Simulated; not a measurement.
# Cl8Os2, PBE: a self-consistent calculation at fixed positions

Program: an electronic-structure code (development build), plane waves with its own PAW datasets. The cell is a slab in vacuum. It was generated, and needn't be a real material.

## Input

Lengths are in Å, energies in eV and positions fractional. Keys for the starting density, mixing and convergence are left out.

```yaml
crystal:
  lattice:
    - [3.549216, 0.0, 0.0]
    - [0.036562, 5.772939, 0.0]
    - [0.0, 0.0, 22.610857]
  atoms:
    - { symbol: Cl, position: [0.508564, 0.18625, 0.084019] }
    - { symbol: Cl, position: [0.53151, 0.102705, 0.337487] }
    - { symbol: Cl, position: [0.535925, 0.778059, 0.178601] }
    - { symbol: Cl, position: [0.495397, 0.724012, 0.420029] }
    - { symbol: Os, position: [0.953299, 0.99327, 0.125928] }
    - { symbol: Os, position: [0.036266, 0.895043, 0.39084] }
    - { symbol: Cl, position: [0.006041, 0.25367, 0.204225] }
    - { symbol: Cl, position: [0.063306, 0.168899, 0.455728] }
    - { symbol: Cl, position: [0.041094, 0.704888, 0.060785] }
    - { symbol: Cl, position: [0.022841, 0.658845, 0.307433] }
kpoints:
  mp_grid: { grid: [5, 3, 1], shift: [0.0, 0.5, 0.0] }
magnetization:
  spin_polarized: false
scf:
  occupations: { method: fermi_dirac }
  lower_state_search: "off"
hamiltonian:
  pseudopotentials: { kind: paw }
  xc: pbe
basis:
  ecutwfc: 420
```

## Result

- Free energy: -31406.6225 eV per cell, -3140.6623 eV per atom (its zero depends on the PAW datasets)
- Energy extrapolated to zero smearing: -31406.4555 eV per cell
- Valence electrons: 88
- k-points at the start of the run: 8
- Spin: not polarised

Electrons near each atom are the smooth valence density's integral over a sphere (radii in Å: Cl 1.28, Os 1.40). The spheres may overlap, only waves up to 11 Å⁻¹ are summed, and the values aren't ionic charges.

| Atom | Electrons |
|---|---|
| Cl 1 | 6.40 |
| Cl 2 | 6.24 |
| Cl 3 | 6.25 |
| Cl 4 | 6.73 |
| Os 5 | 15.04 |
| Os 6 | 15.43 |
| Cl 7 | 6.18 |
| Cl 8 | 6.34 |
| Cl 9 | 6.25 |
| Cl 10 | 6.22 |

Long-wave Fourier components of the smooth valence density, as its integral over the cell times exp(-iG·r), in electrons:

| h k l | d, Å | Re | Im |
|---|---|---|---|
| 0 0 1 | 22.611 | -2.53 | -57.8 |
| 0 0 2 | 11.305 | 2.31 | -0.05 |
| 0 0 3 | 7.537 | -4.76 | -37.4 |
| 0 1 0 | 5.773 | 28.8 | 10.9 |
| 0 0 4 | 5.653 | -29.6 | 5.60 |
| 0 1 1 | 5.593 | 6.26 | -23.0 |
| 0 1 -1 | 5.593 | -8.56 | 14.2 |
| 0 1 2 | 5.141 | -5.37 | -0.78 |
| 0 1 -2 | 5.141 | 12.1 | 2.72 |
| 0 1 3 | 4.583 | 2.67 | -12.3 |
| 0 1 -3 | 4.583 | -14.1 | 27.9 |
| 0 0 5 | 4.522 | 2.41 | 5.32 |
| 0 1 4 | 4.039 | -22.5 | -3.88 |
| 0 1 -4 | 4.039 | -21.1 | -14.1 |

This state isn't known to be the ground state.
